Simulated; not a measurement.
# Ce4Ge4Pt4, PBE: a self-consistent calculation at fixed positions

Program: an electronic-structure code (development build), plane waves with its own PAW datasets. The cell is disordered. It was generated, and needn't be a real material.

## Input

Lengths are in Å, energies in eV and positions fractional. Keys for the starting density, mixing and convergence are left out.

```yaml
crystal:
  lattice:
    - [6.325166, -0.503822, 0.263777]
    - [0.506518, 6.742739, 0.209815]
    - [-0.234819, -0.060916, 6.430325]
  atoms:
    - { symbol: Ce, position: [0.619692, 0.082278, 0.873124] }
    - { symbol: Ce, position: [0.092586, 0.312017, 0.912444] }
    - { symbol: Ce, position: [0.645315, 0.816924, 0.42691] }
    - { symbol: Ce, position: [0.138405, 0.567741, 0.364402] }
    - { symbol: Ge, position: [0.561651, 0.428786, 0.203956] }
    - { symbol: Ge, position: [0.903875, 0.790485, 0.052869] }
    - { symbol: Ge, position: [0.207305, 0.03819, 0.593467] }
    - { symbol: Ge, position: [0.830249, 0.183154, 0.262777] }
    - { symbol: Pt, position: [0.193105, 0.727681, 0.797307] }
    - { symbol: Pt, position: [0.519168, 0.413517, 0.585738] }
    - { symbol: Pt, position: [0.347447, 0.119722, 0.247358] }
    - { symbol: Pt, position: [0.580764, 0.645133, 0.89206] }
kpoints:
  mp_grid: { grid: [3, 3, 3], shift: [0.5, 0.5, 0.0] }
magnetization:
  spin_polarized: false
scf:
  occupations: { method: fermi_dirac }
  lower_state_search: "off"
hamiltonian:
  pseudopotentials: { kind: paw }
  xc: pbe
basis:
  ecutwfc: 420
```

## Result

- Free energy: -93579.4633 eV per cell, -7798.2886 eV per atom (its zero depends on the PAW datasets)
- Energy extrapolated to zero smearing: -93579.0088 eV per cell
- Valence electrons: 176
- k-points at the start of the run: 14
- Spin: not polarised

Electrons near each atom are the smooth valence density's integral over a sphere (radii in Å: Ce 1.40, Ge 1.40, Pt 1.40). The spheres may overlap, only waves up to 11 Å⁻¹ are summed, and the values aren't ionic charges.

| Atom | Electrons |
|---|---|
| Ce 1 | 9.47 |
| Ce 2 | 9.38 |
| Ce 3 | 9.40 |
| Ce 4 | 9.34 |
| Ge 5 | 13.33 |
| Ge 6 | 13.14 |
| Ge 7 | 13.06 |
| Ge 8 | 13.02 |
| Pt 9 | 17.04 |
| Pt 10 | 17.05 |
| Pt 11 | 17.07 |
| Pt 12 | 17.12 |

Long-wave Fourier components of the smooth valence density, as its integral over the cell times exp(-iG·r), in electrons:

| h k l | d, Å | Re | Im |
|---|---|---|---|
| 0 1 0 | 6.764 | -4.94 | 0.64 |
| 0 0 1 | 6.434 | 7.81 | -4.03 |
| 1 0 0 | 6.351 | -23.9 | -6.00 |
| 0 1 1 | 4.706 | -28.0 | 8.03 |
| 1 -1 0 | 4.637 | 18.7 | -18.4 |
| 1 1 0 | 4.622 | 15.3 | 3.21 |
| 0 1 -1 | 4.618 | 22.5 | 21.3 |
| 1 0 1 | 4.533 | 24.7 | 13.2 |
| 1 0 -1 | 4.506 | -6.24 | 15.5 |
| 1 1 1 | 3.785 | 0.94 | 15.8 |
| 1 -1 -1 | 3.777 | 5.60 | 9.68 |
| 1 -1 1 | 3.747 | -4.45 | 5.38 |
| 1 1 -1 | 3.724 | -13.5 | -6.17 |
| 0 2 0 | 3.382 | -9.65 | -16.7 |

This state isn't known to be the ground state.
